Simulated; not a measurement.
# Sm2Ni2Al7, a composed functional: a self-consistent calculation at fixed positions

Program: an electronic-structure code (development build), plane waves with its own PAW datasets. The cell is a crystal's, with a point defect. It was generated, and needn't be a real material.

## Input

Lengths are in Å, energies in eV and positions fractional. Keys for the starting density, mixing and convergence are left out.

```yaml
crystal:
  lattice:
    - [4.16965, 0.066358, -0.014466]
    - [1.958568, -7.951141, 0.038334]
    - [0.023351, 0.038659, -6.704038]
  atoms:
    - { symbol: Sm, position: [0.396248, 0.231093, 0.765828] }
    - { symbol: Sm, position: [0.639248, 0.769342, 0.230037] }
    - { symbol: Ni, position: [0.709361, 0.548924, 0.752051] }
    - { symbol: Ni, position: [0.267644, 0.455876, 0.245378] }
    - { symbol: Al, position: [0.177192, 0.621058, 0.961074] }
    - { symbol: Al, position: [0.800427, 0.367937, 0.048655] }
    - { symbol: Al, position: [0.192855, 0.624059, 0.541232] }
    - { symbol: Al, position: [0.571028, 0.846637, 0.731325] }
    - { symbol: Al, position: [0.430897, 0.147112, 0.249582] }
    - { symbol: Al, position: [0.965228, 0.004575, 0.016008] }
    - { symbol: Al, position: [0.997105, 0.987985, 0.491483] }
kpoints:
  mp_grid: { grid: [5, 3, 3], shift: [0.5, 0.5, 0.0] }
magnetization:
  spin_polarized: false
scf:
  occupations: { method: fermi_dirac }
  lower_state_search: "off"
hamiltonian:
  pseudopotentials: { kind: paw }
  xc: { exchange: { pbe: 0.74, rpw86: 0.26 }, correlation: pbe }
basis:
  ecutwfc: 420
```

## Result

- Free energy: -31991.4798 eV per cell, -2908.3163 eV per atom (its zero depends on the PAW datasets)
- Energy extrapolated to zero smearing: -31990.7107 eV per cell
- Valence electrons: 89
- k-points at the start of the run: 23
- Spin: not polarised

Electrons near each atom are the smooth valence density's integral over a sphere (radii in Å: Sm 1.40, Ni 1.38, Al 1.40). The spheres may overlap, only waves up to 11 Å⁻¹ are summed, and the values aren't ionic charges.

| Atom | Electrons |
|---|---|
| Sm 1 | 13.70 |
| Sm 2 | 13.77 |
| Ni 3 | 17.67 |
| Ni 4 | 17.68 |
| Al 5 | 2.23 |
| Al 6 | 2.16 |
| Al 7 | 2.13 |
| Al 8 | 2.04 |
| Al 9 | 2.04 |
| Al 10 | 1.98 |
| Al 11 | 1.93 |

Long-wave Fourier components of the smooth valence density, as its integral over the cell times exp(-iG·r), in electrons:

| h k l | d, Å | Re | Im |
|---|---|---|---|
| 0 1 0 | 7.981 | -27.0 | 2.25 |
| 0 0 1 | 6.704 | 5.67 | 0.07 |
| 0 1 -1 | 5.162 | -13.2 | -0.88 |
| 0 1 1 | 5.105 | 10.0 | -1.82 |
| 1 0 0 | 4.064 | -19.8 | 0.65 |
| 1 1 0 | 4.002 | -18.4 | 3.25 |
| 0 2 0 | 3.990 | 5.91 | -1.81 |
| 1 0 1 | 3.490 | -16.5 | -2.65 |
| 1 0 -1 | 3.461 | 13.9 | 4.65 |
| 0 2 -1 | 3.446 | -21.5 | 1.30 |
| 1 1 1 | 3.442 | 15.4 | 2.75 |
| 1 1 -1 | 3.431 | -18.3 | -3.07 |
| 0 2 1 | 3.412 | 18.1 | 0.02 |
| 0 0 2 | 3.352 | -45.3 | -1.55 |

This state isn't known to be the ground state.
